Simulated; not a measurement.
# Pd6La2, PBEsol: a self-consistent calculation at fixed positions

Program: an electronic-structure code (development build), plane waves with its own PAW datasets. The cell matches entry 1538082 of the Crystallography Open Database, at 1.028 times its volume per atom.

## Input

Lengths are in Å, energies in eV and positions fractional. Keys for the starting density, mixing and convergence are left out.

```yaml
crystal:
  lattice:
    - [4.2734749, 0.0, 4.2734749]
    - [0.0, 4.2734749, 0.0]
    - [4.2734749, 0.0, -4.2734749]
  atoms:
    - { symbol: Pd, position: [0.25, 0.5, 0.75] }
    - { symbol: Pd, position: [0.75, 0.5, 0.25] }
    - { symbol: Pd, position: [0.0, 0.0, 0.5] }
    - { symbol: Pd, position: [0.5, 0.0, 0.0] }
    - { symbol: Pd, position: [0.25, 0.5, 0.25] }
    - { symbol: Pd, position: [0.75, 0.5, 0.75] }
    - { symbol: La, position: [0.0, 0.0, 0.0] }
    - { symbol: La, position: [0.5, 0.0, 0.5] }
kpoints:
  mp_grid: { grid: [3, 4, 3], shift: [0.0, 0.5, 0.0] }
magnetization:
  spin_polarized: true
scf:
  occupations: { method: fermi_dirac }
hamiltonian:
  pseudopotentials: { kind: paw }
  xc: pbesol
basis:
  ecutwfc: 420
```

## Result

- Free energy: -53768.3264 eV per cell, -6721.0408 eV per atom (its zero depends on the PAW datasets)
- Energy extrapolated to zero smearing: -53768.2537 eV per cell
- Valence electrons: 130
- k-points at the start of the run: 6
- Spin: collinear, with every site's spin moment under 0.01 μB

Electrons near each atom are the smooth valence density's integral over a sphere (radii in Å: Pd 1.40, La 1.40). The spheres may overlap, only waves up to 11 Å⁻¹ are summed, and the values aren't ionic charges.

| Atom | Electrons |
|---|---|
| Pd 1 | 17.22 |
| Pd 2 | 17.22 |
| Pd 3 | 17.22 |
| Pd 4 | 17.22 |
| Pd 5 | 17.22 |
| Pd 6 | 17.22 |
| La 7 | 8.35 |
| La 8 | 8.35 |

Long-wave Fourier components of the smooth valence density, as its integral over the cell times exp(-iG·r), in electrons:

| h k l | d, Å | Re | Im |
|---|---|---|---|
| 0 1 0 | 4.274 | -16.0 | 0.00 |
| 1 0 1 | 4.274 | -16.0 | 0.00 |
| 1 0 -1 | 4.274 | -16.0 | 0.00 |
| 0 0 2 | 3.022 | -15.3 | 0.00 |
| 1 1 1 | 3.022 | -15.3 | 0.00 |
| 1 1 -1 | 3.022 | -15.3 | 0.00 |
| 1 -1 1 | 3.022 | -15.3 | 0.00 |
| 1 -1 -1 | 3.022 | -15.3 | 0.00 |
| 2 0 0 | 3.022 | -15.3 | 0.00 |
| 0 1 2 | 2.467 | 63.4 | 0.00 |
| 0 1 -2 | 2.467 | 63.4 | 0.00 |
| 2 1 0 | 2.467 | 63.4 | 0.00 |
| 2 -1 0 | 2.467 | 63.4 | 0.00 |
| 0 2 0 | 2.137 | 52.2 | 0.00 |

This state isn't known to be the ground state.
